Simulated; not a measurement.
# Lu2Co4, HSE06: a self-consistent calculation at fixed positions

Program: an electronic-structure code (development build), plane waves with its own PAW datasets. The cell is strained, with displaced atoms. It was generated, and needn't be a real material.

## Input

Lengths are in Å, energies in eV and positions fractional. Keys for the starting density, mixing and convergence are left out.

```yaml
crystal:
  lattice:
    - [0.0344, 3.482572, 3.506538]
    - [3.518052, 0.033167, 3.507772]
    - [3.545506, 3.511259, 0.005712]
  atoms:
    - { symbol: Lu, position: [0.998341, 0.003422, 0.984568] }
    - { symbol: Lu, position: [0.240499, 0.266207, 0.21849] }
    - { symbol: Co, position: [0.619815, 0.620393, 0.624232] }
    - { symbol: Co, position: [0.140857, 0.635529, 0.619745] }
    - { symbol: Co, position: [0.597488, 0.631919, 0.150649] }
    - { symbol: Co, position: [0.63007, 0.076915, 0.654588] }
kpoints:
  mp_grid: { grid: [3, 3, 3], shift: [0, 0, 0] }
magnetization:
  spin_polarized: false
scf:
  occupations: { method: fermi_dirac, width: 0.1113 }
hamiltonian:
  pseudopotentials: { kind: paw }
  xc: hse06
basis:
  ecutwfc: 420
```

## Result

The hybrid ran on the mesh above. Its free energy and density were then corrected to a 5×5×5 mesh, by adding the change that a PBE run showed between the two meshes.

- Free energy: -49958.2551 eV per cell, -8326.3758 eV per atom (its zero depends on the PAW datasets)
- Valence electrons: 118
- k-points at the start of the run: 14
- Spin: not polarised

Electrons near each atom are the smooth valence density's integral over a sphere (radii in Å: Lu 1.40, Co 1.39). The spheres may overlap, only waves up to 11 Å⁻¹ are summed, and the values aren't ionic charges.

| Atom | Electrons |
|---|---|
| Lu 1 | 23.00 |
| Lu 2 | 23.04 |
| Co 3 | 17.01 |
| Co 4 | 17.06 |
| Co 5 | 17.04 |
| Co 6 | 17.03 |

Long-wave Fourier components of the smooth valence density, as the integral over the cell of the density times exp(-iG·r), in electrons:

| h k l | d, Å | Re | Im |
|---|---|---|---|
| 1 1 1 | 4.069 | -4.95 | 2.68 |
| 0 0 1 | 4.060 | 3.38 | 2.57 |
| 0 1 0 | 4.018 | 0.95 | 4.37 |
| 1 0 0 | 4.016 | -1.87 | -2.20 |
| 0 1 1 | 3.514 | 1.21 | -0.74 |
| 1 1 0 | 3.504 | 1.20 | 0.03 |
| 1 0 1 | 3.480 | -1.21 | -2.45 |
| 1 1 2 | 2.495 | 29.3 | 7.11 |
| 1 2 1 | 2.484 | 30.8 | -6.68 |
| 1 0 -1 | 2.479 | 30.6 | -3.56 |
| 2 1 1 | 2.471 | 30.0 | 8.35 |
| 0 1 -1 | 2.468 | 30.7 | -13.7 |
| 1 -1 0 | 2.451 | 30.1 | 9.42 |
| 1 2 2 | 2.128 | 32.2 | -23.2 |

This state isn't known to be the ground state. Spin polarisation was switched off, and a magnetic state may lie much lower.
